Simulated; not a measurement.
# In6Zr2, a composed functional: a self-consistent calculation at fixed positions

Program: an electronic-structure code (development build), plane waves with its own PAW datasets. The cell is a known structure type with other elements put in, then strained and with its atoms displaced. It was generated, and needn't be a real material.

## Input

Lengths are in Å, energies in eV and positions fractional. Keys for the starting density, mixing and convergence are left out.

```yaml
crystal:
  lattice:
    - [0.001704, 4.832519, -0.007186]
    - [4.663117, 0.001704, -0.003327]
    - [2.339601, 2.432641, -9.840379]
  atoms:
    - { symbol: In, position: [0.744346, 0.247738, 0.501282] }
    - { symbol: In, position: [0.256182, 0.742107, 0.503522] }
    - { symbol: Zr, position: [0.125448, 0.115581, 0.755953] }
    - { symbol: Zr, position: [0.864799, 0.88596, 0.239151] }
    - { symbol: In, position: [0.502406, 0.004243, 0.993931] }
    - { symbol: In, position: [0.997698, 0.483477, 0.005055] }
    - { symbol: In, position: [0.343822, 0.367186, 0.274903] }
    - { symbol: In, position: [0.633248, 0.641284, 0.733528] }
kpoints:
  mp_grid: { grid: [4, 4, 2], shift: [0.0, 0.5, 0.0] }
magnetization:
  spin_polarized: false
scf:
  occupations: { method: cold, width: 0.2447 }
  lower_state_search: "off"
hamiltonian:
  pseudopotentials: { kind: paw }
  xc: { exchange: r2scan, correlation: pbesol }
basis:
  ecutwfc: 500
```

## Result

- Free energy: -42128.5742 eV per cell, -5266.0718 eV per atom (its zero depends on the PAW datasets)
- Energy extrapolated to zero smearing: -42128.5781 eV per cell
- Valence electrons: 102
- k-points at the start of the run: 16
- Spin: not polarised

Electrons near each atom are the smooth valence density's integral over a sphere (radii in Å: In 1.40, Zr 1.40). The spheres may overlap, only waves up to 11 Å⁻¹ are summed, and the values aren't ionic charges.

| Atom | Electrons |
|---|---|
| In 1 | 11.36 |
| In 2 | 11.36 |
| Zr 3 | 9.72 |
| Zr 4 | 9.72 |
| In 5 | 11.35 |
| In 6 | 11.37 |
| In 7 | 11.36 |
| In 8 | 11.36 |

Long-wave Fourier components of the smooth valence density, as its integral over the cell times exp(-iG·r), in electrons:

| h k l | d, Å | Re | Im |
|---|---|---|---|
| 0 0 1 | 9.835 | -2.01 | 0.55 |
| 0 0 2 | 4.918 | 3.81 | 0.01 |
| 1 0 1 | 4.696 | -0.11 | -0.46 |
| 1 0 0 | 4.690 | -1.39 | -0.23 |
| 0 1 1 | 4.539 | -1.29 | 0.23 |
| 0 1 0 | 4.536 | -0.62 | -1.03 |
| 1 0 2 | 3.896 | 4.68 | -1.26 |
| 1 0 -1 | 3.884 | 5.87 | 2.31 |
| 0 1 2 | 3.803 | 4.86 | -1.36 |
| 0 1 -1 | 3.797 | 6.56 | -1.60 |
| 1 1 1 | 3.357 | -3.59 | -0.09 |
| 1 -1 0 | 3.354 | -3.67 | 3.30 |
| 0 0 3 | 3.278 | 4.01 | 0.30 |
| 1 1 2 | 3.180 | -0.07 | -0.65 |

This state isn't known to be the ground state.
